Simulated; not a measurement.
# Bi2Hg2I2Se4, r2SCAN: a self-consistent calculation at fixed positions

Program: an electronic-structure code (development build), plane waves with its own PAW datasets. The cell is a known structure type with other elements put in, then strained and with its atoms displaced. It was generated, and needn't be a real material.

## Input

Lengths are in Å, energies in eV and positions fractional. Keys for the starting density, mixing and convergence are left out.

```yaml
crystal:
  lattice:
    - [0.047341, 4.138145, -0.01154]
    - [7.018365, -1.991945, 0.068364]
    - [0.068011, 0.029824, -10.182308]
  atoms:
    - { symbol: Bi, position: [0.293124, 0.571979, 0.30853] }
    - { symbol: Bi, position: [0.722427, 0.426523, 0.689876] }
    - { symbol: Hg, position: [2.6e-05, 0.999612, 0.494652] }
    - { symbol: Hg, position: [2.0e-05, 0.99399, 0.997931] }
    - { symbol: I, position: [0.365388, 0.725067, 0.921447] }
    - { symbol: I, position: [0.649676, 0.286188, 0.077454] }
    - { symbol: Se, position: [0.919678, 0.849654, 0.25948] }
    - { symbol: Se, position: [0.091379, 0.162252, 0.736355] }
    - { symbol: Se, position: [0.349222, 0.715999, 0.562607] }
    - { symbol: Se, position: [0.649606, 0.294715, 0.438462] }
kpoints:
  mp_grid: { grid: [5, 3, 2], shift: [0.0, 0.0, 0.5] }
magnetization:
  spin_polarized: false
scf:
  occupations: { method: fermi_dirac }
  lower_state_search: "off"
hamiltonian:
  pseudopotentials: { kind: paw }
  xc: r2scan
basis:
  ecutwfc: 500
```

## Result

- Free energy: -89449.5484 eV per cell, -8944.9548 eV per atom (its zero depends on the PAW datasets)
- Energy extrapolated to zero smearing: -89449.5471 eV per cell
- Valence electrons: 168
- k-points at the start of the run: 15
- Spin: not polarised

Electrons near each atom are the smooth valence density's integral over a sphere (radii in Å: Bi 1.40, Hg 1.40, I 1.40, Se 1.40). The spheres may overlap, only waves up to 11 Å⁻¹ are summed, and the values aren't ionic charges.

| Atom | Electrons |
|---|---|
| Bi 1 | 12.61 |
| Bi 2 | 12.65 |
| Hg 3 | 18.51 |
| Hg 4 | 18.45 |
| I 5 | 15.11 |
| I 6 | 15.09 |
| Se 7 | 14.99 |
| Se 8 | 14.99 |
| Se 9 | 14.96 |
| Se 10 | 14.98 |

Long-wave Fourier components of the smooth valence density, as its integral over the cell times exp(-iG·r), in electrons:

| h k l | d, Å | Re | Im |
|---|---|---|---|
| 0 0 1 | 10.182 | -12.4 | -0.28 |
| 0 1 0 | 7.041 | 16.3 | 0.45 |
| 0 1 -1 | 5.798 | -1.28 | 1.35 |
| 0 1 1 | 5.785 | 18.0 | 0.58 |
| 0 0 2 | 5.091 | 24.3 | 0.62 |
| 0 1 -2 | 4.130 | 35.0 | -0.39 |
| 0 1 2 | 4.121 | 10.4 | 2.48 |
| 1 0 0 | 3.994 | 17.0 | 0.14 |
| 1 -1 0 | 3.946 | 16.0 | -0.71 |
| 1 0 1 | 3.724 | 11.8 | 0.36 |
| 1 0 -1 | 3.712 | -11.4 | 1.11 |
| 1 -1 1 | 3.687 | -8.00 | -1.44 |
| 1 -1 -1 | 3.671 | 10.0 | 1.53 |
| 0 2 0 | 3.521 | -12.3 | 4.85 |

This state isn't known to be the ground state.
